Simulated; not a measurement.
# FeO3La, a composed functional: a self-consistent calculation at fixed positions

Program: an electronic-structure code (development build), plane waves with its own PAW datasets. The cell is strained, with displaced atoms. It was generated, and needn't be a real material.

## Input

Lengths are in Å, energies in eV and positions fractional. Keys for the starting density, mixing and convergence are left out.

```yaml
crystal:
  lattice:
    - [3.939103, 0.001078, -0.000504]
    - [0.001078, 3.945361, 0.003096]
    - [-0.000504, 0.003096, 3.944285]
  atoms:
    - { symbol: Fe, position: [0.490638, 0.4923, 0.530088], spin: 4.0 }
    - { symbol: O, position: [0.493935, 0.530524, 0.039825] }
    - { symbol: O, position: [0.064545, 0.486193, 0.461771] }
    - { symbol: O, position: [0.567119, 0.027339, 0.52921] }
    - { symbol: La, position: [0.964368, 0.988006, 0.006723] }
kpoints:
  mp_grid: { grid: [5, 5, 5], shift: [0, 0, 0] }
magnetization:
  spin_polarized: true
scf:
  occupations: { method: fermi_dirac }
hamiltonian:
  pseudopotentials: { kind: paw }
  xc: { preset: r2scan0, exx: 0.107 }
basis:
  ecutwfc: 500
```

## Result

- Free energy: -12459.7402 eV per cell, -2491.9480 eV per atom (its zero depends on the PAW datasets)
- Energy extrapolated to zero smearing: -12459.7401 eV per cell
- Valence electrons: 45
- k-points at the start of the run: 63
- Spin: collinear
- Total spin moment of the cell: about 5.0 μB

Electrons near each atom are the smooth valence density's integral over a sphere (radii in Å: Fe 1.40, O 0.95, La 1.40). The spheres may overlap, only waves up to 11 Å⁻¹ are summed, and the values aren't ionic charges. The spin moments are the program's own, from other spheres that don't overlap.

| Atom | Electrons | Spin moment, μB |
|---|---|---|
| Fe 1 | 16.67 | 3.65 |
| O 2 | 5.77 | 0.22 |
| O 3 | 5.83 | 0.26 |
| O 4 | 5.79 | 0.21 |
| La 5 | 8.05 | 0.00 |

Long-wave Fourier components of the smooth valence density, as the integral over the cell of the density times exp(-iG·r), in electrons:

| h k l | d, Å | Re | Im |
|---|---|---|---|
| 0 1 0 | 3.945 | -12.1 | -0.52 |
| 0 0 1 | 3.944 | -11.8 | 0.56 |
| 1 0 0 | 3.939 | -12.2 | 0.44 |
| 0 1 1 | 2.792 | 10.2 | 3.41 |
| 1 1 0 | 2.788 | 10.6 | 5.34 |
| 1 0 -1 | 2.788 | 10.3 | 3.94 |
| 0 1 -1 | 2.787 | 9.47 | 1.98 |
| 1 0 1 | 2.787 | 9.07 | -1.61 |
| 1 -1 0 | 2.787 | 10.3 | 4.79 |
| 1 1 1 | 2.278 | 2.28 | -2.95 |
| 1 -1 -1 | 2.277 | 2.51 | -2.45 |
| 1 1 -1 | 2.276 | 3.10 | -5.05 |
| 1 -1 1 | 2.275 | 3.35 | -0.62 |
| 0 2 0 | 1.973 | 18.1 | -0.62 |

This state isn't known to be the ground state. A hybrid can settle in a wrong state on a partly filled d or f shell, so these values are doubtful.
